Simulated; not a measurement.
# N2Br2H8, a composed functional: a self-consistent calculation at fixed positions

Program: an electronic-structure code (development build), plane waves with its own PAW datasets. The cell is strained, with displaced atoms. It was generated, and needn't be a real material.

## Input

Lengths are in Å, energies in eV and positions fractional. Keys for the starting density, mixing and convergence are left out.

```yaml
crystal:
  lattice:
    - [5.84152, -0.063059, -0.037944]
    - [-0.063059, 5.841868, 0.010075]
    - [-0.026937, 0.007153, 4.078931]
  atoms:
    - { symbol: "N", position: [0.996399, 0.006758, 0.003236] }
    - { symbol: "N", position: [0.500199, 0.503103, 0.996586] }
    - { symbol: Br, position: [0.992988, 0.50391, 0.475425] }
    - { symbol: Br, position: [0.50421, 0.003283, 0.531362] }
    - { symbol: H, position: [0.008506, 0.148539, 0.144607] }
    - { symbol: H, position: [0.348808, 0.496568, 0.147675] }
    - { symbol: H, position: [0.998982, 0.858396, 0.146508] }
    - { symbol: H, position: [0.646209, 0.491649, 0.14781] }
    - { symbol: H, position: [0.504454, 0.346935, 0.855443] }
    - { symbol: H, position: [0.84753, 0.992962, 0.847369] }
    - { symbol: H, position: [0.49729, 0.650149, 0.869584] }
    - { symbol: H, position: [0.154829, 0.998798, 0.85339] }
kpoints:
  mp_grid: { grid: [3, 3, 5], shift: [0.5, 0.5, 0.5] }
magnetization:
  spin_polarized: false
scf:
  occupations: { method: fermi_dirac, width: 0.1182 }
  lower_state_search: "off"
hamiltonian:
  pseudopotentials: { kind: paw }
  xc: { exchange: { b88: 0.69, slater: 0.31 }, correlation: lyp }
basis:
  ecutwfc: 420
```

## Result

- Free energy: -6392.7235 eV per cell, -532.7270 eV per atom (its zero depends on the PAW datasets)
- Energy extrapolated to zero smearing: -6392.7235 eV per cell
- Valence electrons: 32
- k-points at the start of the run: 23
- Spin: not polarised

Electrons near each atom are the smooth valence density's integral over a sphere (radii in Å: N 1.02, Br 1.40, H 0.66). The spheres may overlap, only waves up to 11 Å⁻¹ are summed, and the values aren't ionic charges.

| Atom | Electrons |
|---|---|
| N 1 | 5.53 |
| N 2 | 5.55 |
| Br 3 | 6.07 |
| Br 4 | 6.07 |
| H 5 | 0.95 |
| H 6 | 0.82 |
| H 7 | 0.89 |
| H 8 | 0.88 |
| H 9 | 0.82 |
| H 10 | 0.84 |
| H 11 | 0.97 |
| H 12 | 0.77 |

Long-wave Fourier components of the smooth valence density, as its integral over the cell times exp(-iG·r), in electrons:

| h k l | d, Å | Re | Im |
|---|---|---|---|
| 0 1 0 | 5.841 | 0.03 | -0.13 |
| 1 0 0 | 5.840 | -0.03 | 0.46 |
| 1 -1 0 | 4.175 | 2.30 | 0.00 |
| 1 1 0 | 4.086 | 2.36 | -0.02 |
| 0 0 1 | 4.079 | 2.64 | 0.15 |
| 1 0 -1 | 3.365 | -0.07 | 1.91 |
| 0 1 1 | 3.349 | 0.01 | 1.76 |
| 0 1 -1 | 3.339 | 0.01 | -1.94 |
| 1 0 1 | 3.324 | -0.11 | -2.26 |
| 1 -1 -1 | 2.935 | 13.8 | 0.64 |
| 0 2 0 | 2.920 | 13.7 | -0.54 |
| 2 0 0 | 2.920 | 13.7 | 0.17 |
| 1 -1 1 | 2.901 | 13.5 | 0.25 |
| 1 1 -1 | 2.897 | 13.6 | -0.08 |

This state isn't known to be the ground state.
